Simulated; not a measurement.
# Pt8Dy4, PBE: a self-consistent calculation at fixed positions

Program: an electronic-structure code (development build), plane waves with its own PAW datasets. The cell matches entry 2310275 of the Crystallography Open Database, at 0.992 times its volume per atom.

## Input

Lengths are in Å, energies in eV and positions fractional. Keys for the starting density, mixing and convergence are left out.

```yaml
crystal:
  lattice:
    - [0.0, 3.78868861, 3.78868861]
    - [7.57737721, 0.0, 7.57737721]
    - [3.78868861, 3.78868861, 0.0]
  atoms:
    - { symbol: Pt, position: [0.625, 0.3125, 0.625], spin: 0.0 }
    - { symbol: Pt, position: [0.625, 0.8125, 0.625], spin: 0.0 }
    - { symbol: Pt, position: [0.125, 0.3125, 0.625], spin: 0.0 }
    - { symbol: Pt, position: [0.125, 0.8125, 0.625], spin: 0.0 }
    - { symbol: Pt, position: [0.625, 0.3125, 0.125], spin: 0.0 }
    - { symbol: Pt, position: [0.625, 0.8125, 0.125], spin: 0.0 }
    - { symbol: Pt, position: [0.625, 0.0625, 0.625], spin: 0.0 }
    - { symbol: Pt, position: [0.625, 0.5625, 0.625], spin: 0.0 }
    - { symbol: Dy, position: [0.0, 0.0, 0.0], spin: 5.0 }
    - { symbol: Dy, position: [0.0, 0.5, 0.0], spin: -5.0 }
    - { symbol: Dy, position: [0.25, 0.125, 0.25], spin: 5.0 }
    - { symbol: Dy, position: [0.25, 0.625, 0.25], spin: -5.0 }
kpoints:
  mp_grid: { grid: [4, 2, 4], shift: [0.0, 0.0, 0.0] }
magnetization:
  spin_polarized: true
scf:
  occupations: { method: fermi_dirac }
hamiltonian:
  pseudopotentials: { kind: paw }
  xc: pbe
basis:
  ecutwfc: 420
```

## Result

- Free energy: -142618.6621 eV per cell, -11884.8885 eV per atom (its zero depends on the PAW datasets)
- Energy extrapolated to zero smearing: -142618.3147 eV per cell
- Valence electrons: 224
- k-points at the start of the run: 20 (the crystal's symmetry wasn't imposed)
- Spin: collinear

Electrons near each atom are the smooth valence density's integral over a sphere (radii in Å: Pt 1.40, Dy 1.40). The spheres may overlap, only waves up to 11 Å⁻¹ are summed, and the values aren't ionic charges. The spin moments are the program's own, from other spheres that don't overlap.

| Atom | Electrons | Spin moment, μB |
|---|---|---|
| Pt 1 | 17.22 | 0.00 |
| Pt 2 | 17.22 | 0.00 |
| Pt 3 | 17.22 | 0.00 |
| Pt 4 | 17.22 | 0.00 |
| Pt 5 | 17.22 | 0.00 |
| Pt 6 | 17.22 | 0.00 |
| Pt 7 | 17.22 | 0.00 |
| Pt 8 | 17.22 | 0.00 |
| Dy 9 | 17.88 | 4.65 |
| Dy 10 | 17.88 | -4.65 |
| Dy 11 | 17.88 | 4.64 |
| Dy 12 | 17.88 | -4.64 |

Long-wave Fourier components of the smooth valence density, as its integral over the cell times exp(-iG·r), in electrons:

| h k l | d, Å | Re | Im |
|---|---|---|---|
| 0 0 1 | 4.375 | -8.60 | 8.60 |
| 1 0 0 | 4.375 | -8.60 | 8.60 |
| 1 2 1 | 4.375 | -8.60 | -8.60 |
| 0 2 0 | 4.375 | -8.60 | 8.60 |
| 1 2 2 | 2.679 | 45.9 | 0.00 |
| 2 2 1 | 2.679 | 45.9 | 0.00 |
| 1 0 -1 | 2.679 | 45.9 | 0.00 |
| 0 2 -1 | 2.679 | 45.9 | 0.00 |
| 1 -2 0 | 2.679 | 45.9 | 0.00 |
| 1 4 1 | 2.679 | 45.9 | 0.01 |
| 2 2 2 | 2.285 | 42.3 | -42.3 |
| 1 0 2 | 2.285 | 42.3 | 42.3 |
| 2 0 1 | 2.285 | 42.3 | 42.3 |
| 0 2 2 | 2.285 | 42.3 | 42.3 |

This state isn't known to be the ground state. An open f shell has many self-consistent states, and a run often ends in a higher one.
